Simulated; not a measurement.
# NGd3In, a composed functional: a self-consistent calculation at fixed positions

Program: an electronic-structure code (development build), plane waves with its own PAW datasets. The cell is a known structure type with other elements put in, at an estimated volume. It was generated, and needn't be a real material.

## Input

Lengths are in Å, energies in eV and positions fractional. Keys for the starting density, mixing and convergence are left out.

```yaml
crystal:
  lattice:
    - [4.85082, 0.0, 0.0]
    - [0.0, 4.85082, 0.0]
    - [0.0, 0.0, 4.85082]
  atoms:
    - { symbol: "N", position: [0.5, 0.5, 0.5] }
    - { symbol: Gd, position: [0.5, 0.5, 0.0], spin: 7.0 }
    - { symbol: Gd, position: [0.0, 0.5, 0.5], spin: 7.0 }
    - { symbol: Gd, position: [0.5, 0.0, 0.5], spin: 7.0 }
    - { symbol: In, position: [0.0, 0.0, 0.0] }
kpoints:
  mp_grid: { grid: [4, 4, 4], shift: [0, 0, 0] }
magnetization:
  spin_polarized: true
scf:
  occupations: { method: fermi_dirac, width: 0.0129 }
hamiltonian:
  pseudopotentials: { kind: paw }
  xc:
    exchange: pbe
    correlation: pbe
    exx: [{ coeff: 0.181, omega: 1.065 }, { coeff: 0.136 }]
basis:
  ecutwfc: 420
```

## Result

- Free energy: -33988.4909 eV per cell, -6797.6982 eV per atom (its zero depends on the PAW datasets)
- Energy extrapolated to zero smearing: -33988.4898 eV per cell
- Valence electrons: 72
- k-points at the start of the run: 10
- Spin: collinear
- Total spin moment of the cell: about 21.6 μB

Electrons near each atom are the smooth valence density's integral over a sphere (radii in Å: N 1.02, Gd 1.40, In 1.40). The spheres may overlap, only waves up to 11 Å⁻¹ are summed, and the values aren't ionic charges. The spin moments are the program's own, from other spheres that don't overlap.

| Atom | Electrons | Spin moment, μB |
|---|---|---|
| N 1 | 4.89 | -0.13 |
| Gd 2 | 15.77 | 6.97 |
| Gd 3 | 15.77 | 6.97 |
| Gd 4 | 15.77 | 6.97 |
| In 5 | 11.55 | -0.11 |

Long-wave Fourier components of the smooth valence density, as its integral over the cell times exp(-iG·r), in electrons:

| h k l | d, Å | Re | Im |
|---|---|---|---|
| 0 0 1 | 4.851 | -8.08 | 0.00 |
| 0 1 0 | 4.851 | -8.08 | 0.00 |
| 1 0 0 | 4.851 | -8.08 | 0.00 |
| 0 1 1 | 3.430 | 0.80 | 0.00 |
| 0 1 -1 | 3.430 | 0.80 | 0.00 |
| 1 0 1 | 3.430 | 0.80 | 0.00 |
| 1 0 -1 | 3.430 | 0.80 | 0.00 |
| 1 1 0 | 3.430 | 0.80 | 0.00 |
| 1 -1 0 | 3.430 | 0.80 | 0.00 |
| 1 1 1 | 2.801 | 33.0 | 0.00 |
| 1 1 -1 | 2.801 | 33.0 | 0.00 |
| 1 -1 1 | 2.801 | 33.0 | 0.00 |
| 1 -1 -1 | 2.801 | 33.0 | 0.00 |
| 0 0 2 | 2.425 | 34.1 | 0.00 |

This state isn't known to be the ground state.
